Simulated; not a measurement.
# Pd4Co12, PBE: a self-consistent calculation at fixed positions

Program: an electronic-structure code (development build), plane waves with its own PAW datasets. The cell is disordered. It was generated, and needn't be a real material.

## Input

Lengths are in Å, energies in eV and positions fractional. Keys for the starting density, mixing and convergence are left out.

```yaml
crystal:
  lattice:
    - [6.494041, -0.00292, -0.043902]
    - [1.372485, 6.900255, -0.231481]
    - [0.007315, 0.870479, 5.831519]
  atoms:
    - { symbol: Pd, position: [0.713746, 0.695872, 0.678866] }
    - { symbol: Pd, position: [0.440788, 0.701728, 0.336476] }
    - { symbol: Pd, position: [0.284488, 0.08077, 0.209454] }
    - { symbol: Pd, position: [0.078245, 0.825915, 0.548938] }
    - { symbol: Co, position: [0.030239, 0.085483, 0.863247] }
    - { symbol: Co, position: [0.76793, 0.380415, 0.957041] }
    - { symbol: Co, position: [0.817725, 0.479589, 0.350162] }
    - { symbol: Co, position: [0.161301, 0.290946, 0.535257] }
    - { symbol: Co, position: [0.705982, 0.066139, 0.634301] }
    - { symbol: Co, position: [0.608994, 0.909361, 0.010761] }
    - { symbol: Co, position: [0.085205, 0.517087, 0.839258] }
    - { symbol: Co, position: [0.297257, 0.767459, 0.921598] }
    - { symbol: Co, position: [0.97263, 0.754355, 0.148694] }
    - { symbol: Co, position: [0.402051, 0.411809, 0.103954] }
    - { symbol: Co, position: [0.884907, 0.112013, 0.265285] }
    - { symbol: Co, position: [0.4962, 0.403219, 0.643959] }
kpoints:
  mp_grid: { grid: [3, 3, 3], shift: [0.0, 0.0, 0.5] }
magnetization:
  spin_polarized: false
scf:
  occupations: { method: fermi_dirac }
  lower_state_search: "off"
hamiltonian:
  pseudopotentials: { kind: paw }
  xc: pbe
basis:
  ecutwfc: 420
```

## Result

- Free energy: -89388.9711 eV per cell, -5586.8107 eV per atom (its zero depends on the PAW datasets)
- Energy extrapolated to zero smearing: -89388.0541 eV per cell
- Valence electrons: 276
- k-points at the start of the run: 14
- Spin: not polarised

Electrons near each atom are the smooth valence density's integral over a sphere (radii in Å: Pd 1.40, Co 1.39). The spheres may overlap, only waves up to 11 Å⁻¹ are summed, and the values aren't ionic charges.

| Atom | Electrons |
|---|---|
| Pd 1 | 17.28 |
| Pd 2 | 17.32 |
| Pd 3 | 17.22 |
| Pd 4 | 17.29 |
| Co 5 | 16.41 |
| Co 6 | 16.50 |
| Co 7 | 16.31 |
| Co 8 | 16.27 |
| Co 9 | 16.33 |
| Co 10 | 16.35 |
| Co 11 | 16.44 |
| Co 12 | 16.52 |
| Co 13 | 16.35 |
| Co 14 | 16.27 |
| Co 15 | 16.42 |
| Co 16 | 16.32 |

Long-wave Fourier components of the smooth valence density, as its integral over the cell times exp(-iG·r), in electrons:

| h k l | d, Å | Re | Im |
|---|---|---|---|
| 0 1 0 | 6.858 | -6.40 | 9.19 |
| 1 0 0 | 6.367 | 15.3 | 5.74 |
| 0 0 1 | 5.856 | 12.2 | 2.81 |
| 1 1 0 | 5.204 | 20.6 | -6.27 |
| 0 1 1 | 4.732 | 4.67 | -2.21 |
| 1 0 -1 | 4.372 | 4.01 | -9.61 |
| 1 -1 0 | 4.267 | 12.4 | 4.97 |
| 1 0 1 | 4.251 | -10.6 | -2.95 |
| 0 1 -1 | 4.219 | 5.20 | 16.1 |
| 1 1 1 | 4.022 | -14.1 | -3.84 |
| 1 1 -1 | 3.771 | 19.4 | 1.81 |
| 1 -1 -1 | 3.608 | -10.0 | 4.97 |
| 0 2 0 | 3.429 | 1.50 | 10.1 |
| 1 -1 1 | 3.308 | -33.1 | -0.88 |

This state isn't known to be the ground state.
